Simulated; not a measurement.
# Bi2O4BrNi, BLYP: a self-consistent calculation at fixed positions

Program: an electronic-structure code (development build), plane waves with its own PAW datasets. The cell is a crystal's, with a point defect. It was generated, and needn't be a real material.

## Input

Lengths are in Å, energies in eV and positions fractional. Keys for the starting density, mixing and convergence are left out.

```yaml
crystal:
  lattice:
    - [3.616066, -0.019524, 0.06001]
    - [-0.019524, 3.573402, 0.051412]
    - [0.142136, 0.121769, 8.518901]
  atoms:
    - { symbol: Bi, position: [0.522766, 0.490767, 0.730192] }
    - { symbol: Bi, position: [0.509886, 0.49252, 0.257551] }
    - { symbol: O, position: [0.488546, 0.028373, 0.843337] }
    - { symbol: O, position: [0.9974, 0.533158, 0.850077] }
    - { symbol: O, position: [0.447873, 0.018739, 0.140942] }
    - { symbol: O, position: [0.977049, 0.49676, 0.150842] }
    - { symbol: Br, position: [0.005928, 0.997882, 0.492106] }
    - { symbol: Ni, position: [0.005052, 0.992364, 0.011771] }
kpoints:
  mp_grid: { grid: [5, 5, 2], shift: [0.0, 0.0, 0.0] }
magnetization:
  spin_polarized: false
scf:
  occupations: { method: fermi_dirac, width: 0.0127 }
  lower_state_search: "off"
hamiltonian:
  pseudopotentials: { kind: paw }
  xc: blyp
basis:
  ecutwfc: 420
```

## Result

- Free energy: -35763.2734 eV per cell, -4470.4092 eV per atom (its zero depends on the PAW datasets)
- Energy extrapolated to zero smearing: -35763.2717 eV per cell
- Valence electrons: 79
- k-points at the start of the run: 26
- Spin: not polarised

Electrons near each atom are the smooth valence density's integral over a sphere (radii in Å: Bi 1.40, O 0.95, Br 1.40, Ni 1.38). The spheres may overlap, only waves up to 11 Å⁻¹ are summed, and the values aren't ionic charges.

| Atom | Electrons |
|---|---|
| Bi 1 | 13.32 |
| Bi 2 | 13.41 |
| O 3 | 5.81 |
| O 4 | 5.74 |
| O 5 | 5.80 |
| O 6 | 5.85 |
| Br 7 | 6.19 |
| Ni 8 | 17.45 |

Long-wave Fourier components of the smooth valence density, as its integral over the cell times exp(-iG·r), in electrons:

| h k l | d, Å | Re | Im |
|---|---|---|---|
| 0 0 1 | 8.513 | 22.2 | -1.32 |
| 0 0 2 | 4.256 | -7.10 | -3.61 |
| 1 0 0 | 3.614 | 0.12 | 0.11 |
| 0 1 0 | 3.572 | -0.14 | -0.72 |
| 1 0 1 | 3.368 | 11.2 | -2.74 |
| 0 1 1 | 3.328 | 11.8 | -0.39 |
| 1 0 -1 | 3.288 | 13.5 | 0.34 |
| 0 1 -1 | 3.260 | 12.8 | 1.14 |
| 0 0 3 | 2.838 | -2.12 | -3.96 |
| 1 0 2 | 2.802 | 29.1 | -2.22 |
| 0 1 2 | 2.776 | 29.0 | 0.71 |
| 1 0 -2 | 2.711 | 28.9 | -1.13 |
| 0 1 -2 | 2.698 | 29.5 | 2.23 |
| 1 -1 0 | 2.555 | 11.9 | -7.18 |

This state isn't known to be the ground state.
